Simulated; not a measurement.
# BiRbF6, PBE: a self-consistent calculation at fixed positions

Program: an electronic-structure code (development build), plane waves with its own PAW datasets. The cell is strained, with displaced atoms. It was generated, and needn't be a real material.

## Input

Lengths are in Å, energies in eV and positions fractional. Keys for the starting density, mixing and convergence are left out.

```yaml
crystal:
  lattice:
    - [3.850891, 2.171722, 2.684555]
    - [-3.862086, 2.223598, 2.657052]
    - [0.039329, -4.456093, 2.722246]
  atoms:
    - { symbol: Bi, position: [0.002785, 0.989924, 0.004992] }
    - { symbol: Rb, position: [0.516924, 0.511456, 0.499435] }
    - { symbol: F, position: [0.724493, 0.795759, 0.100198] }
    - { symbol: F, position: [0.095494, 0.726356, 0.786832] }
    - { symbol: F, position: [0.788398, 0.104263, 0.718285] }
    - { symbol: F, position: [0.285417, 0.231274, 0.912985] }
    - { symbol: F, position: [0.89753, 0.279864, 0.208538] }
    - { symbol: F, position: [0.216642, 0.891357, 0.298486] }
kpoints:
  mp_grid: { grid: [4, 4, 4], shift: [0.5, 0.5, 0.0] }
magnetization:
  spin_polarized: false
scf:
  occupations: { method: fermi_dirac }
  lower_state_search: "off"
hamiltonian:
  pseudopotentials: { kind: paw }
  xc: pbe
basis:
  ecutwfc: 420
```

## Result

- Free energy: -20513.2977 eV per cell, -2564.1622 eV per atom (its zero depends on the PAW datasets)
- Energy extrapolated to zero smearing: -20513.2977 eV per cell
- Valence electrons: 66
- k-points at the start of the run: 32
- Spin: not polarised

Electrons near each atom are the smooth valence density's integral over a sphere (radii in Å: Bi 1.40, Rb 1.40, F 0.96). The spheres may overlap, only waves up to 11 Å⁻¹ are summed, and the values aren't ionic charges.

| Atom | Electrons |
|---|---|
| Bi 1 | 14.29 |
| Rb 2 | 7.44 |
| F 3 | 6.84 |
| F 4 | 6.82 |
| F 5 | 6.73 |
| F 6 | 6.73 |
| F 7 | 6.76 |
| F 8 | 6.73 |

Long-wave Fourier components of the smooth valence density, as its integral over the cell times exp(-iG·r), in electrons:

| h k l | d, Å | Re | Im |
|---|---|---|---|
| 0 0 1 | 5.170 | 15.5 | -0.60 |
| 0 1 0 | 5.124 | 15.4 | 1.06 |
| 1 0 0 | 5.119 | 15.7 | 0.76 |
| 0 1 -1 | 3.867 | 11.7 | -0.39 |
| 1 -1 0 | 3.856 | 12.2 | -0.53 |
| 1 0 -1 | 3.823 | 12.6 | -0.19 |
| 1 0 1 | 3.477 | 15.5 | -0.16 |
| 0 1 1 | 3.448 | 15.0 | -1.24 |
| 1 1 0 | 3.425 | 16.1 | 0.87 |
| 1 -1 1 | 3.113 | 11.6 | 0.40 |
| 1 -1 -1 | 3.069 | 11.1 | 0.33 |
| 1 1 -1 | 3.059 | 9.76 | 2.19 |
| 1 1 1 | 2.688 | -21.1 | 2.37 |
| 0 0 2 | 2.585 | -3.77 | -0.06 |

This state isn't known to be the ground state.
